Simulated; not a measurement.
# Bi2IO4LuCa2Cl2F2, a composed functional: a self-consistent calculation at fixed positions

Program: an electronic-structure code (development build), plane waves with its own PAW datasets. The cell is a stack of two films. It was generated, and needn't be a real material.

## Input

Lengths are in Å, energies in eV and positions fractional. Keys for the starting density, mixing and convergence are left out.

```yaml
crystal:
  lattice:
    - [3.840075, -0.017222, -0.024159]
    - [0.017222, -3.853043, 0.026074]
    - [-0.106028, -0.114436, 17.366168]
  atoms:
    - { symbol: Bi, position: [0.857206, 0.410093, 0.524819] }
    - { symbol: Bi, position: [0.864707, 0.505159, 0.247824] }
    - { symbol: I, position: [0.339206, 0.941483, 0.39344] }
    - { symbol: O, position: [0.278109, 0.499853, 0.027453] }
    - { symbol: O, position: [0.843549, 0.016115, 0.038014] }
    - { symbol: O, position: [0.276345, 0.483952, 0.176691] }
    - { symbol: O, position: [0.86849, 0.978999, 0.18613] }
    - { symbol: Lu, position: [0.336189, 0.982389, 0.101375] }
    - { symbol: Ca, position: [0.143438, 0.557029, 0.854748] }
    - { symbol: Ca, position: [0.616298, 0.051739, 0.706478] }
    - { symbol: Cl, position: [0.11599, 0.521235, 0.623584] }
    - { symbol: Cl, position: [0.661308, 0.056547, 0.920052] }
    - { symbol: F, position: [0.160396, 0.069934, 0.791218] }
    - { symbol: F, position: [0.632016, 0.50209, 0.774865] }
kpoints:
  mp_grid: { grid: [5, 5, 1], shift: [0.5, 0.5, 0.5] }
magnetization:
  spin_polarized: false
scf:
  occupations: { method: fermi_dirac }
  lower_state_search: "off"
hamiltonian:
  pseudopotentials: { kind: paw }
  xc: { exchange: slater, correlation: pbe }
basis:
  ecutwfc: 420
```

## Result

- Free energy: -55000.3311 eV per cell, -3928.5951 eV per atom (its zero depends on the PAW datasets)
- Energy extrapolated to zero smearing: -55000.1740 eV per cell
- Valence electrons: 144
- k-points at the start of the run: 13
- Spin: not polarised

Electrons near each atom are the smooth valence density's integral over a sphere (radii in Å: Bi 1.40, I 1.40, O 0.95, Lu 1.40, Ca 1.40, Cl 1.28, F 0.96). The spheres may overlap, only waves up to 11 Å⁻¹ are summed, and the values aren't ionic charges.

| Atom | Electrons |
|---|---|
| Bi 1 | 13.17 |
| Bi 2 | 12.90 |
| I 3 | 14.99 |
| O 4 | 5.35 |
| O 5 | 5.39 |
| O 6 | 5.64 |
| O 7 | 5.61 |
| Lu 8 | 23.06 |
| Ca 9 | 8.53 |
| Ca 10 | 8.56 |
| Cl 11 | 6.61 |
| Cl 12 | 6.11 |
| F 13 | 6.69 |
| F 14 | 6.69 |

Long-wave Fourier components of the smooth valence density, as its integral over the cell times exp(-iG·r), in electrons:

| h k l | d, Å | Re | Im |
|---|---|---|---|
| 0 0 1 | 17.364 | 16.4 | -11.9 |
| 0 0 2 | 8.682 | -5.65 | -16.5 |
| 0 0 3 | 5.788 | -19.1 | -22.6 |
| 0 0 4 | 4.341 | -5.54 | -10.4 |
| 0 1 0 | 3.853 | 11.8 | -2.13 |
| 1 0 0 | 3.840 | -0.26 | -14.5 |
| 0 1 1 | 3.772 | 23.9 | -8.43 |
| 1 0 -1 | 3.759 | 3.94 | -14.2 |
| 0 1 -1 | 3.751 | 7.81 | 13.5 |
| 1 0 1 | 3.739 | -16.8 | -13.6 |
| 0 1 2 | 3.539 | 4.36 | -6.93 |
| 1 0 -2 | 3.528 | 0.18 | -8.14 |
| 0 1 -2 | 3.504 | 12.0 | 4.16 |
| 1 0 2 | 3.495 | -4.29 | -7.34 |

This state isn't known to be the ground state.
